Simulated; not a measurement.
# Sr2ZrTeO6, a composed functional: a self-consistent calculation at fixed positions

Program: an electronic-structure code (development build), plane waves with its own PAW datasets. The cell is a known structure type with other elements put in, then strained and with its atoms displaced. It was generated, and needn't be a real material.

## Input

Lengths are in Å, energies in eV and positions fractional. Keys for the starting density, mixing and convergence are left out.

```yaml
crystal:
  lattice:
    - [5.406144, 0.003468, 0.118582]
    - [-2.700069, 4.82527, -0.040529]
    - [-2.596244, 1.626601, 4.861776]
  atoms:
    - { symbol: Sr, position: [0.289177, 0.722737, 0.862127] }
    - { symbol: Sr, position: [0.755685, 0.241953, 0.27765] }
    - { symbol: Zr, position: [0.991702, 0.007531, 0.973217] }
    - { symbol: Te, position: [0.49584, 0.498607, 0.485358] }
    - { symbol: O, position: [0.135654, 0.278673, 0.245653] }
    - { symbol: O, position: [0.719245, 0.619332, 0.225402] }
    - { symbol: O, position: [0.379274, 0.869581, 0.228346] }
    - { symbol: O, position: [0.222216, 0.379393, 0.722712] }
    - { symbol: O, position: [0.616133, 0.119251, 0.722996] }
    - { symbol: O, position: [0.891397, 0.776353, 0.723512] }
kpoints:
  mp_grid: { grid: [4, 4, 4], shift: [0.5, 0.5, 0.5] }
magnetization:
  spin_polarized: false
scf:
  occupations: { method: fermi_dirac, width: 0.04 }
  lower_state_search: "off"
hamiltonian:
  pseudopotentials: { kind: paw }
  xc: { exchange: r2scan, correlation: pbe }
basis:
  ecutwfc: 500
```

## Result

- Free energy: -21716.2972 eV per cell, -2171.6297 eV per atom (its zero depends on the PAW datasets)
- Energy extrapolated to zero smearing: -21716.2972 eV per cell
- Valence electrons: 84
- k-points at the start of the run: 32
- Spin: not polarised

Electrons near each atom are the smooth valence density's integral over a sphere (radii in Å: Sr 1.40, Zr 1.40, Te 1.40, O 0.95). The spheres may overlap, only waves up to 11 Å⁻¹ are summed, and the values aren't ionic charges.

| Atom | Electrons |
|---|---|
| Sr 1 | 8.71 |
| Sr 2 | 8.69 |
| Zr 3 | 10.23 |
| Te 4 | 14.37 |
| O 5 | 5.87 |
| O 6 | 5.90 |
| O 7 | 5.84 |
| O 8 | 5.83 |
| O 9 | 5.83 |
| O 10 | 5.81 |

Long-wave Fourier components of the smooth valence density, as its integral over the cell times exp(-iG·r), in electrons:

| h k l | d, Å | Re | Im |
|---|---|---|---|
| 0 0 1 | 4.911 | -1.46 | -1.30 |
| 0 1 0 | 4.577 | -4.86 | -0.27 |
| 1 0 0 | 4.547 | -5.45 | -0.49 |
| 1 -1 -1 | 4.445 | -5.85 | 0.29 |
| 0 1 1 | 4.052 | 11.0 | 9.44 |
| 1 -1 0 | 4.033 | 10.6 | 6.23 |
| 1 0 -1 | 3.899 | 10.1 | -7.65 |
| 1 0 1 | 2.964 | 17.7 | -0.53 |
| 0 1 -1 | 2.917 | 18.0 | 2.00 |
| 1 -1 -2 | 2.855 | 17.9 | 0.82 |
| 1 1 0 | 2.766 | 10.4 | 0.44 |
| 1 -2 -1 | 2.763 | 10.4 | 0.20 |
| 2 -1 -1 | 2.701 | 9.45 | -0.33 |
| 1 -1 1 | 2.538 | -5.48 | 1.61 |

This state isn't known to be the ground state.
